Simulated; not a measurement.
# Cr2Sb10Ca2, r2SCAN: a self-consistent calculation at fixed positions

Program: an electronic-structure code (development build), plane waves with its own PAW datasets. The cell is a known structure type with other elements put in, then strained and with its atoms displaced. It was generated, and needn't be a real material.

## Input

Lengths are in Å, energies in eV and positions fractional. Keys for the starting density, mixing and convergence are left out.

```yaml
crystal:
  lattice:
    - [5.636832, 3.99532, 0.059955]
    - [5.584596, -3.92264, -0.1299]
    - [4.145593, -0.172359, -8.614487]
  atoms:
    - { symbol: Cr, position: [0.005059, 0.995637, 0.999835] }
    - { symbol: Cr, position: [0.992777, 0.002407, 0.498816] }
    - { symbol: Sb, position: [0.752668, 0.793875, 0.119459] }
    - { symbol: Sb, position: [0.199878, 0.244853, 0.383143] }
    - { symbol: Sb, position: [0.25346, 0.197147, 0.885076] }
    - { symbol: Sb, position: [0.801802, 0.748682, 0.621216] }
    - { symbol: Ca, position: [0.543971, 0.457622, 0.749814] }
    - { symbol: Ca, position: [0.464621, 0.541405, 0.250697] }
    - { symbol: Sb, position: [0.716442, 0.307855, 0.029294] }
    - { symbol: Sb, position: [0.698732, 0.284965, 0.466699] }
    - { symbol: Sb, position: [0.2822, 0.699327, 0.967994] }
    - { symbol: Sb, position: [0.308102, 0.71402, 0.531649] }
    - { symbol: Sb, position: [0.931238, 0.07052, 0.75212] }
    - { symbol: Sb, position: [0.077152, 0.924377, 0.249626] }
kpoints:
  mp_grid: { grid: [3, 3, 2], shift: [0.0, 0.5, 0.0] }
magnetization:
  spin_polarized: false
scf:
  occupations: { method: fermi_dirac, width: 0.033 }
  lower_state_search: "off"
hamiltonian:
  pseudopotentials: { kind: paw }
  xc: r2scan
basis:
  ecutwfc: 500
```

## Result

- Free energy: -75390.7548 eV per cell, -5385.0539 eV per atom (its zero depends on the PAW datasets)
- Energy extrapolated to zero smearing: -75390.7296 eV per cell
- Valence electrons: 198
- k-points at the start of the run: 10
- Spin: not polarised

Electrons near each atom are the smooth valence density's integral over a sphere (radii in Å: Cr 1.40, Sb 1.40, Ca 1.40). The spheres may overlap, only waves up to 11 Å⁻¹ are summed, and the values aren't ionic charges.

| Atom | Electrons |
|---|---|
| Cr 1 | 14.64 |
| Cr 2 | 14.64 |
| Sb 3 | 13.21 |
| Sb 4 | 13.23 |
| Sb 5 | 13.22 |
| Sb 6 | 13.25 |
| Ca 7 | 8.82 |
| Ca 8 | 8.82 |
| Sb 9 | 13.19 |
| Sb 10 | 13.27 |
| Sb 11 | 13.24 |
| Sb 12 | 13.20 |
| Sb 13 | 13.20 |
| Sb 14 | 13.21 |

Long-wave Fourier components of the smooth valence density, as its integral over the cell times exp(-iG·r), in electrons:

| h k l | d, Å | Re | Im |
|---|---|---|---|
| 0 0 1 | 8.581 | 0.44 | -0.02 |
| 1 0 0 | 6.323 | 26.1 | 0.15 |
| 0 1 0 | 6.127 | 25.7 | 0.88 |
| 0 1 1 | 5.908 | 7.68 | 0.92 |
| 1 0 1 | 5.792 | -7.34 | -0.92 |
| 1 1 1 | 5.537 | -0.98 | -0.35 |
| 1 1 0 | 5.039 | 65.8 | -1.74 |
| 1 0 -1 | 4.594 | 2.25 | -1.02 |
| 0 1 -1 | 4.394 | -1.79 | 0.53 |
| 1 1 2 | 4.343 | 35.3 | 1.07 |
| 0 0 2 | 4.291 | 31.3 | 0.96 |
| 0 1 2 | 4.158 | 49.8 | 0.20 |
| 1 0 2 | 4.024 | 47.9 | -0.82 |
| 1 -1 0 | 3.955 | 51.6 | -2.43 |

This state isn't known to be the ground state.
